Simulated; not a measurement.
# TaTl4, PBE0: a self-consistent calculation at fixed positions

Program: an electronic-structure code (development build), plane waves with its own PAW datasets. The cell is a crystal's, with a point defect. It was generated, and needn't be a real material.

## Input

Lengths are in Å, energies in eV and positions fractional. Keys for the starting density, mixing and convergence are left out.

```yaml
crystal:
  lattice:
    - [4.087598, -0.053241, 0.039499]
    - [-0.053241, 4.161116, -0.003629]
    - [0.081782, -0.007514, 8.63401]
  atoms:
    - { symbol: Ta, position: [0.98283, 0.487271, 0.279208] }
    - { symbol: Tl, position: [0.020391, 0.010203, 0.974083] }
    - { symbol: Tl, position: [0.463015, 0.542756, 0.016663] }
    - { symbol: Tl, position: [0.993652, 0.585323, 0.629486] }
    - { symbol: Tl, position: [0.514751, 0.890516, 0.360956] }
kpoints:
  mp_grid: { grid: [3, 3, 1], shift: [0, 0, 0] }
magnetization:
  spin_polarized: false
scf:
  occupations: { method: fermi_dirac, width: 0.0337 }
hamiltonian:
  pseudopotentials: { kind: paw }
  xc: pbe0
basis:
  ecutwfc: 420
```

## Result

The hybrid ran on the mesh above. Its free energy and density were then corrected to a 5×4×2 mesh, by adding the change that a PBE run showed between the two meshes.

- Free energy: -55704.9393 eV per cell, -11140.9879 eV per atom (its zero depends on the PAW datasets)
- Valence electrons: 65
- k-points at the start of the run: 5
- Spin: not polarised

Electrons near each atom are the smooth valence density's integral over a sphere (radii in Å: Ta 1.40, Tl 1.40). The spheres may overlap, only waves up to 11 Å⁻¹ are summed, and the values aren't ionic charges.

| Atom | Electrons |
|---|---|
| Ta 1 | 10.89 |
| Tl 2 | 11.36 |
| Tl 3 | 11.42 |
| Tl 4 | 11.19 |
| Tl 5 | 11.45 |

Long-wave Fourier components of the smooth valence density, as its integral over the cell times exp(-iG·r), in electrons:

| h k l | d, Å | Re | Im |
|---|---|---|---|
| 0 0 1 | 8.633 | 5.62 | -11.4 |
| 0 0 2 | 4.316 | 7.36 | 4.33 |
| 0 1 0 | 4.160 | -9.21 | 11.6 |
| 1 0 0 | 4.086 | 8.80 | -1.09 |
| 0 1 -1 | 3.750 | 1.77 | -4.44 |
| 0 1 1 | 3.746 | 3.19 | -4.73 |
| 1 0 1 | 3.721 | -0.57 | 3.07 |
| 1 0 -1 | 3.666 | -2.88 | -10.7 |
| 0 1 -2 | 2.997 | 5.53 | -11.6 |
| 1 0 2 | 2.996 | -5.82 | -10.9 |
| 0 1 2 | 2.993 | 5.14 | 13.3 |
| 1 -1 0 | 2.953 | -4.06 | 3.62 |
| 1 0 -2 | 2.939 | -4.37 | 4.53 |
| 1 1 0 | 2.878 | -4.18 | -3.09 |

This state isn't known to be the ground state.
